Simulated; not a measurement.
# K4Zn2P4, PBE: a self-consistent calculation at fixed positions

Program: an electronic-structure code (development build), plane waves with its own PAW datasets. The cell is a known structure type with other elements put in, at an estimated volume. It was generated, and needn't be a real material.

## Input

Lengths are in Å, energies in eV and positions fractional. Keys for the starting density, mixing and convergence are left out.

```yaml
crystal:
  lattice:
    - [0.0, 0.0, 6.356861]
    - [6.726226, 0.0, 0.0]
    - [3.363113, 6.525116, -3.178431]
  atoms:
    - { symbol: K, position: [0.3597, 0.83148, 0.7194] }
    - { symbol: K, position: [0.6403, 0.16852, 0.2806] }
    - { symbol: K, position: [0.1403, 0.55088, 0.2806] }
    - { symbol: K, position: [0.8597, 0.44912, 0.7194] }
    - { symbol: Zn, position: [0.25, 0.0, 0.0] }
    - { symbol: Zn, position: [0.75, 0.0, 0.0] }
    - { symbol: P, position: [0.10649, 0.09359, 0.21298] }
    - { symbol: P, position: [0.89351, 0.90641, 0.78702] }
    - { symbol: P, position: [0.39351, 0.30657, 0.78702] }
    - { symbol: P, position: [0.60649, 0.69343, 0.21298] }
kpoints:
  mp_grid: { grid: [3, 3, 3], shift: [0.0, 0.0, 0.5] }
magnetization:
  spin_polarized: false
scf:
  occupations: { method: fermi_dirac }
  lower_state_search: "off"
hamiltonian:
  pseudopotentials: { kind: paw }
  xc: pbe
basis:
  ecutwfc: 420
```

## Result

- Free energy: -15813.0773 eV per cell, -1581.3077 eV per atom (its zero depends on the PAW datasets)
- Energy extrapolated to zero smearing: -15812.9180 eV per cell
- Valence electrons: 80
- k-points at the start of the run: 8
- Spin: not polarised

Electrons near each atom are the smooth valence density's integral over a sphere (radii in Å: K 1.40, Zn 1.40, P 1.39). The spheres may overlap, only waves up to 11 Å⁻¹ are summed, and the values aren't ionic charges.

| Atom | Electrons |
|---|---|
| K 1 | 7.87 |
| K 2 | 7.87 |
| K 3 | 7.87 |
| K 4 | 7.87 |
| Zn 5 | 11.31 |
| Zn 6 | 11.31 |
| P 7 | 4.25 |
| P 8 | 4.25 |
| P 9 | 4.25 |
| P 10 | 4.25 |

Long-wave Fourier components of the smooth valence density, as its integral over the cell times exp(-iG·r), in electrons:

| h k l | d, Å | Re | Im |
|---|---|---|---|
| 0 0 1 | 6.525 | 19.9 | 0.00 |
| 0 1 0 | 5.979 | 18.5 | 0.00 |
| 0 1 1 | 5.979 | 18.5 | 0.00 |
| 1 1 -1 | 3.771 | -12.1 | 0.00 |
| 1 -1 0 | 3.771 | -12.1 | 0.00 |
| 1 1 1 | 3.771 | 12.1 | 0.00 |
| 1 -1 -2 | 3.771 | 12.1 | 0.00 |
| 0 1 -1 | 3.653 | 24.5 | 0.00 |
| 0 1 2 | 3.653 | 24.5 | 0.00 |
| 0 2 1 | 3.363 | -5.86 | 0.00 |
| 0 0 2 | 3.263 | -10.0 | 0.00 |
| 2 0 -1 | 3.178 | 12.0 | 0.00 |
| 0 2 0 | 2.989 | 18.3 | 0.00 |
| 0 2 2 | 2.989 | 18.3 | 0.00 |

This state isn't known to be the ground state.
